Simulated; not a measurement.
# O4Au2Tl2Na4, PBE: a self-consistent calculation at fixed positions

Program: an electronic-structure code (development build), plane waves with its own PAW datasets. The cell is a known structure type with other elements put in, then strained and with its atoms displaced. It was generated, and needn't be a real material.

## Input

Lengths are in Å, energies in eV and positions fractional. Keys for the starting density, mixing and convergence are left out.

```yaml
crystal:
  lattice:
    - [10.310476, 0.063296, -0.118471]
    - [0.033771, 5.304545, 0.079946]
    - [-0.046206, 0.05844, 4.002242]
  atoms:
    - { symbol: O, position: [0.143567, 0.730653, 0.992923] }
    - { symbol: O, position: [0.871361, 0.224645, 0.006077] }
    - { symbol: O, position: [0.63659, 0.73711, 0.524967] }
    - { symbol: O, position: [0.349765, 0.247042, 0.48643] }
    - { symbol: Au, position: [0.991306, 0.942293, 0.992639] }
    - { symbol: Au, position: [0.510836, 0.47912, 0.526787] }
    - { symbol: Tl, position: [0.998493, 0.513771, 0.535098] }
    - { symbol: Tl, position: [0.503035, 0.979023, 0.965733] }
    - { symbol: Na, position: [0.263626, 0.391358, 0.040985] }
    - { symbol: Na, position: [0.743804, 0.575003, 0.971376] }
    - { symbol: Na, position: [0.759648, 0.103072, 0.480349] }
    - { symbol: Na, position: [0.227975, 0.921459, 0.443448] }
kpoints:
  mp_grid: { grid: [2, 4, 5], shift: [0.5, 0.0, 0.0] }
magnetization:
  spin_polarized: false
scf:
  occupations: { method: fermi_dirac, width: 0.0119 }
  lower_state_search: "off"
hamiltonian:
  pseudopotentials: { kind: paw }
  xc: pbe
basis:
  ecutwfc: 420
```

## Result

- Free energy: -57401.6038 eV per cell, -4783.4670 eV per atom (its zero depends on the PAW datasets)
- Energy extrapolated to zero smearing: -57401.6038 eV per cell
- Valence electrons: 124
- k-points at the start of the run: 20
- Spin: not polarised

Electrons near each atom are the smooth valence density's integral over a sphere (radii in Å: O 0.95, Au 1.40, Tl 1.40, Na 1.40). The spheres may overlap, only waves up to 11 Å⁻¹ are summed, and the values aren't ionic charges.

| Atom | Electrons |
|---|---|
| O 1 | 5.66 |
| O 2 | 5.63 |
| O 3 | 5.65 |
| O 4 | 5.58 |
| Au 5 | 18.25 |
| Au 6 | 18.10 |
| Tl 7 | 11.22 |
| Tl 8 | 11.20 |
| Na 9 | 8.53 |
| Na 10 | 8.42 |
| Na 11 | 8.36 |
| Na 12 | 8.45 |

Long-wave Fourier components of the smooth valence density, as its integral over the cell times exp(-iG·r), in electrons:

| h k l | d, Å | Re | Im |
|---|---|---|---|
| 1 0 0 | 10.308 | 1.07 | 1.96 |
| 0 1 0 | 5.303 | -1.04 | 3.37 |
| 2 0 0 | 5.154 | 16.9 | -1.07 |
| 1 1 0 | 4.740 | 12.0 | 6.00 |
| 1 -1 0 | 4.690 | 13.3 | -7.75 |
| 0 0 1 | 4.000 | 0.42 | 3.23 |
| 1 0 -1 | 3.759 | 27.0 | 1.79 |
| 2 1 0 | 3.720 | 21.1 | 10.2 |
| 1 0 1 | 3.700 | 15.7 | -2.54 |
| 2 -1 0 | 3.672 | -22.0 | -3.80 |
| 3 0 0 | 3.436 | -0.73 | 7.20 |
| 0 1 1 | 3.240 | 13.5 | 2.19 |
| 2 0 -1 | 3.196 | -0.89 | -4.96 |
| 0 1 -1 | 3.148 | 18.4 | 10.4 |

This state isn't known to be the ground state.
